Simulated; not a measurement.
# Li4S2, a composed functional: a self-consistent calculation at fixed positions

Program: an electronic-structure code (development build), plane waves with its own PAW datasets. The cell is strained, with displaced atoms. It was generated, and needn't be a real material.

## Input

Lengths are in Å, energies in eV and positions fractional. Keys for the starting density, mixing and convergence are left out.

```yaml
crystal:
  lattice:
    - [-2.881845, 0.020944, 2.862987]
    - [2.795108, 0.012069, 2.776249]
    - [-0.008875, 5.654623, 0.033012]
  atoms:
    - { symbol: Li, position: [0.024508, 0.51494, 0.28155] }
    - { symbol: Li, position: [0.495977, 0.048228, 0.734936] }
    - { symbol: Li, position: [0.000158, 0.471541, 0.772431] }
    - { symbol: Li, position: [0.484664, 0.942812, 0.225915] }
    - { symbol: S, position: [0.959918, 0.979154, 0.028668] }
    - { symbol: S, position: [0.496833, 0.500979, 0.513366] }
kpoints:
  mp_grid: { grid: [5, 5, 3], shift: [0.0, 0.0, 0.5] }
magnetization:
  spin_polarized: false
scf:
  occupations: { method: fermi_dirac }
  lower_state_search: "off"
hamiltonian:
  pseudopotentials: { kind: paw }
  xc:
    exchange: { pbe: { weight: 1.0, kappa: 1.073, mu: 0.209 } }
    correlation: { pbe: { weight: 1.0, beta: 0.0334 } }
basis:
  ecutwfc: 420
```

## Result

- Free energy: -2643.0536 eV per cell, -440.5089 eV per atom (its zero depends on the PAW datasets)
- Energy extrapolated to zero smearing: -2643.0536 eV per cell
- Valence electrons: 24
- k-points at the start of the run: 38
- Spin: not polarised

Electrons near each atom are the smooth valence density's integral over a sphere (radii in Å: Li 1.40, S 1.32). The spheres may overlap, only waves up to 11 Å⁻¹ are summed, and the values aren't ionic charges.

| Atom | Electrons |
|---|---|
| Li 1 | 3.00 |
| Li 2 | 3.00 |
| Li 3 | 2.88 |
| Li 4 | 3.06 |
| S 5 | 5.46 |
| S 6 | 5.47 |

Long-wave Fourier components of the smooth valence density, as its integral over the cell times exp(-iG·r), in electrons:

| h k l | d, Å | Re | Im |
|---|---|---|---|
| 0 0 1 | 5.654 | -0.07 | -0.45 |
| 1 0 0 | 4.062 | -0.14 | 0.34 |
| 0 1 0 | 3.939 | -0.22 | 0.48 |
| 1 0 1 | 3.315 | 5.79 | 0.09 |
| 1 0 -1 | 3.283 | 6.24 | 1.70 |
| 0 1 1 | 3.242 | 8.17 | -0.31 |
| 0 1 -1 | 3.223 | 4.43 | 1.23 |
| 1 -1 0 | 2.837 | -2.16 | 0.68 |
| 0 0 2 | 2.827 | -2.23 | -0.96 |
| 1 1 0 | 2.818 | -2.22 | 0.79 |
| 1 -1 1 | 2.539 | 0.79 | 0.17 |
| 1 1 1 | 2.534 | -0.53 | 0.06 |
| 1 -1 -1 | 2.533 | -0.87 | 0.45 |
| 1 1 -1 | 2.511 | 0.23 | 0.65 |

This state isn't known to be the ground state.
